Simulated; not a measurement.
# As8Pa4, a composed functional: a self-consistent calculation at fixed positions

Program: an electronic-structure code (development build), plane waves with its own PAW datasets. The cell is a known structure type with other elements put in, at an estimated volume, with no exact symmetry. It was generated, and needn't be a real material.

## Input

Lengths are in Å, energies in eV and positions fractional. Keys for the starting density, mixing and convergence are left out.

```yaml
crystal:
  lattice:
    - [8.12361267, 0.1684787, -0.22771387]
    - [0.08423935, 4.07281143, -0.08456313]
    - [-0.23319492, -0.17319683, 8.11573361]
  atoms:
    - { symbol: As, position: [0.999894, 0.467079, 0.326309] }
    - { symbol: As, position: [0.475864, 0.529778, 0.354888] }
    - { symbol: As, position: [0.250959, 0.062676, 0.658224] }
    - { symbol: As, position: [0.738504, 0.017749, 0.690562] }
    - { symbol: As, position: [0.008787, 0.023272, 0.002329] }
    - { symbol: As, position: [0.499986, 0.009077, 0.005091] }
    - { symbol: As, position: [0.244245, 0.526419, 0.011475] }
    - { symbol: As, position: [0.756635, 0.505502, 0.995662] }
    - { symbol: Pa, position: [0.022602, 0.518312, 0.743175] }
    - { symbol: Pa, position: [0.492297, 0.460635, 0.724207] }
    - { symbol: Pa, position: [0.245857, 0.011169, 0.271872] }
    - { symbol: Pa, position: [0.791659, 0.00647, 0.273469] }
kpoints:
  mp_grid: { grid: [3, 5, 3], shift: [0.0, 0.5, 0.5] }
magnetization:
  spin_polarized: false
scf:
  occupations: { method: fermi_dirac, width: 0.0904 }
  lower_state_search: "off"
hamiltonian:
  pseudopotentials: { kind: paw }
  xc: { exchange: { rpw86: 0.24, rpbe: 0.76 }, correlation: pbe }
basis:
  ecutwfc: 420
```

## Result

- Free energy: -93696.4061 eV per cell, -7808.0338 eV per atom (its zero depends on the PAW datasets)
- Energy extrapolated to zero smearing: -93696.2704 eV per cell
- Valence electrons: 172
- k-points at the start of the run: 23
- Spin: not polarised

Electrons near each atom are the smooth valence density's integral over a sphere (radii in Å: As 1.40, Pa 1.40). The spheres may overlap, only waves up to 11 Å⁻¹ are summed, and the values aren't ionic charges.

| Atom | Electrons |
|---|---|
| As 1 | 14.49 |
| As 2 | 14.18 |
| As 3 | 14.41 |
| As 4 | 14.20 |
| As 5 | 14.27 |
| As 6 | 14.02 |
| As 7 | 14.23 |
| As 8 | 14.08 |
| Pa 9 | 9.77 |
| Pa 10 | 9.81 |
| Pa 11 | 9.82 |
| Pa 12 | 9.76 |

Long-wave Fourier components of the smooth valence density, as its integral over the cell times exp(-iG·r), in electrons:

| h k l | d, Å | Re | Im |
|---|---|---|---|
| 1 0 0 | 8.109 | 3.16 | -5.45 |
| 0 0 1 | 8.101 | 22.8 | 0.07 |
| 1 0 -1 | 5.897 | 6.78 | 7.92 |
| 1 0 1 | 5.579 | 1.42 | -1.78 |
| 0 1 0 | 4.068 | -0.26 | -7.97 |
| 2 0 0 | 4.054 | 0.26 | 2.73 |
| 0 0 2 | 4.051 | -4.06 | 1.26 |
| 2 0 -1 | 3.709 | -9.36 | 11.3 |
| 1 0 -2 | 3.707 | -0.83 | -3.80 |
| 0 1 -1 | 3.695 | -3.06 | -9.91 |
| 1 1 0 | 3.695 | -1.77 | -0.32 |
| 1 -1 0 | 3.579 | 1.34 | 5.60 |
| 0 1 1 | 3.578 | 6.29 | 16.3 |
| 2 0 1 | 3.548 | 6.72 | -18.1 |

This state isn't known to be the ground state.
